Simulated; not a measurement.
# Se3PtPd2Al2, PBE +U: a self-consistent calculation at fixed positions

Program: an electronic-structure code (development build), plane waves with its own PAW datasets. The cell is a crystal's, with a point defect. It was generated, and needn't be a real material.

## Input

Lengths are in Å, energies in eV and positions fractional. Keys for the starting density, mixing and convergence are left out.

```yaml
crystal:
  lattice:
    - [-0.101388, 5.660673, 0.025305]
    - [5.739818, -0.101388, -0.164953]
    - [2.979587, 2.75504, -5.305679]
  atoms:
    - { symbol: Se, position: [0.357995, 0.373399, 0.760771] }
    - { symbol: Se, position: [0.630538, 0.13094, 0.215219] }
    - { symbol: Pt, position: [0.886574, 0.890508, 0.742291] }
    - { symbol: Se, position: [0.148087, 0.638952, 0.23363] }
    - { symbol: Pd, position: [0.979588, 1.2e-05, 0.998477] }
    - { symbol: Pd, position: [0.765246, 0.234549, 0.446165] }
    - { symbol: Al, position: [0.450227, 0.516544, 0.9904] }
    - { symbol: Al, position: [0.249902, 0.744117, 0.495951] }
kpoints:
  mp_grid: { grid: [4, 4, 4], shift: [0.0, 0.5, 0.5] }
magnetization:
  spin_polarized: true
scf:
  occupations: { method: methfessel_paxton, width: 0.1478 }
hamiltonian:
  pseudopotentials: { kind: paw }
  xc: pbe
  hubbard:
    projectors: all-electron-ortho-atomic
    sites: [{ species: Pd, l: d, u_eff: 3.03 }]
total_charge: 1
basis:
  ecutwfc: 420
```

## Result

- Free energy: -43959.2094 eV per cell, -5494.9012 eV per atom (its zero depends on the PAW datasets)
- Energy extrapolated to zero smearing: -43959.2095 eV per cell
- Valence electrons: 107
- k-points at the start of the run: 32
- Spin: collinear, with every site's spin moment under 0.01 μB

Electrons near each atom are the smooth valence density's integral over a sphere (radii in Å: Se 1.40, Pt 1.40, Pd 1.40, Al 1.40). The spheres may overlap, only waves up to 11 Å⁻¹ are summed, and the values aren't ionic charges.

| Atom | Electrons |
|---|---|
| Se 1 | 15.24 |
| Se 2 | 15.36 |
| Pt 3 | 17.06 |
| Se 4 | 15.26 |
| Pd 5 | 17.66 |
| Pd 6 | 17.43 |
| Al 7 | 2.36 |
| Al 8 | 2.27 |

Long-wave Fourier components of the smooth valence density, as its integral over the cell times exp(-iG·r), in electrons:

| h k l | d, Å | Re | Im |
|---|---|---|---|
| 0 0 1 | 5.229 | 5.46 | -3.27 |
| 0 1 1 | 5.155 | 8.12 | 11.8 |
| 1 0 0 | 4.992 | 16.5 | 13.2 |
| 1 0 1 | 4.960 | 14.6 | -8.21 |
| 0 1 0 | 4.904 | 17.3 | -13.2 |
| 1 -1 0 | 4.098 | 0.80 | 7.26 |
| 1 1 1 | 3.957 | -0.29 | -1.37 |
| 1 -1 -1 | 3.303 | 21.6 | -50.4 |
| 1 1 2 | 3.211 | 25.6 | -35.0 |
| 1 -1 1 | 3.153 | 20.9 | 48.3 |
| 1 1 0 | 3.103 | 28.7 | 45.5 |
| 0 1 2 | 3.059 | 19.0 | -11.5 |
| 1 0 -1 | 2.978 | 3.97 | -11.0 |
| 1 0 2 | 2.958 | 6.98 | 13.5 |

This state isn't known to be the ground state.
